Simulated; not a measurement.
# Cu4Ge3Er3, PBE: a self-consistent calculation at fixed positions

Program: an electronic-structure code (development build), plane waves with its own PAW datasets. The cell is a crystal's, with a point defect. It was generated, and needn't be a real material.

## Input

Lengths are in Å, energies in eV and positions fractional. Keys for the starting density, mixing and convergence are left out.

```yaml
crystal:
  lattice:
    - [-0.000997, -0.000568, 4.163201]
    - [0.002844, -6.622252, 0.000904]
    - [6.921469, 3.308441, -2.083707]
  atoms:
    - { symbol: Cu, position: [0.263905, 0.120635, 0.656173] }
    - { symbol: Cu, position: [0.674555, 0.874516, 0.352298] }
    - { symbol: Cu, position: [0.310321, 0.509681, 0.655429] }
    - { symbol: Cu, position: [0.709192, 0.523944, 0.377057] }
    - { symbol: Ge, position: [0.48954, 0.795358, 0.021164] }
    - { symbol: Ge, position: [0.441777, 0.20173, 0.959875] }
    - { symbol: Ge, position: [0.701267, 0.278469, 0.544592] }
    - { symbol: Er, position: [0.978697, 0.487557, 0.973937] }
    - { symbol: Er, position: [0.140037, 0.117271, 0.259783] }
    - { symbol: Er, position: [0.897915, 0.849951, 0.742357] }
kpoints:
  mp_grid: { grid: [5, 3, 3], shift: [0.5, 0.5, 0.0] }
magnetization:
  spin_polarized: false
scf:
  occupations: { method: fermi_dirac }
  lower_state_search: "off"
hamiltonian:
  pseudopotentials: { kind: paw }
  xc: pbe
basis:
  ecutwfc: 420
```

## Result

- Free energy: -75646.0051 eV per cell, -7564.6005 eV per atom (its zero depends on the PAW datasets)
- Energy extrapolated to zero smearing: -75645.1607 eV per cell
- Valence electrons: 184
- k-points at the start of the run: 23
- Spin: not polarised

Electrons near each atom are the smooth valence density's integral over a sphere (radii in Å: Cu 1.40, Ge 1.40, Er 1.40). The spheres may overlap, only waves up to 11 Å⁻¹ are summed, and the values aren't ionic charges.

| Atom | Electrons |
|---|---|
| Cu 1 | 18.81 |
| Cu 2 | 18.62 |
| Cu 3 | 18.66 |
| Cu 4 | 18.42 |
| Ge 5 | 13.16 |
| Ge 6 | 13.23 |
| Ge 7 | 13.29 |
| Er 8 | 20.08 |
| Er 9 | 20.11 |
| Er 10 | 20.06 |

Long-wave Fourier components of the smooth valence density, as its integral over the cell times exp(-iG·r), in electrons:

| h k l | d, Å | Re | Im |
|---|---|---|---|
| 0 0 1 | 6.922 | -13.2 | 11.2 |
| 0 1 0 | 5.976 | 1.68 | -7.02 |
| 0 1 -1 | 5.972 | -4.07 | 15.5 |
| 1 0 -1 | 3.987 | -13.9 | -20.9 |
| 1 0 0 | 3.986 | -2.60 | 4.07 |
| 0 1 1 | 3.788 | -0.66 | -0.55 |
| 0 1 -2 | 3.785 | -18.1 | -7.01 |
| 1 1 -1 | 3.525 | 21.6 | -6.60 |
| 1 -1 0 | 3.524 | 28.3 | -10.4 |
| 0 0 2 | 3.461 | -3.80 | 4.10 |
| 0 2 -1 | 3.311 | -5.46 | 6.84 |
| 1 -1 -1 | 3.142 | -32.5 | 4.51 |
| 1 1 0 | 3.141 | -31.3 | -10.4 |
| 1 1 -2 | 3.141 | -18.5 | 12.7 |

This state isn't known to be the ground state.
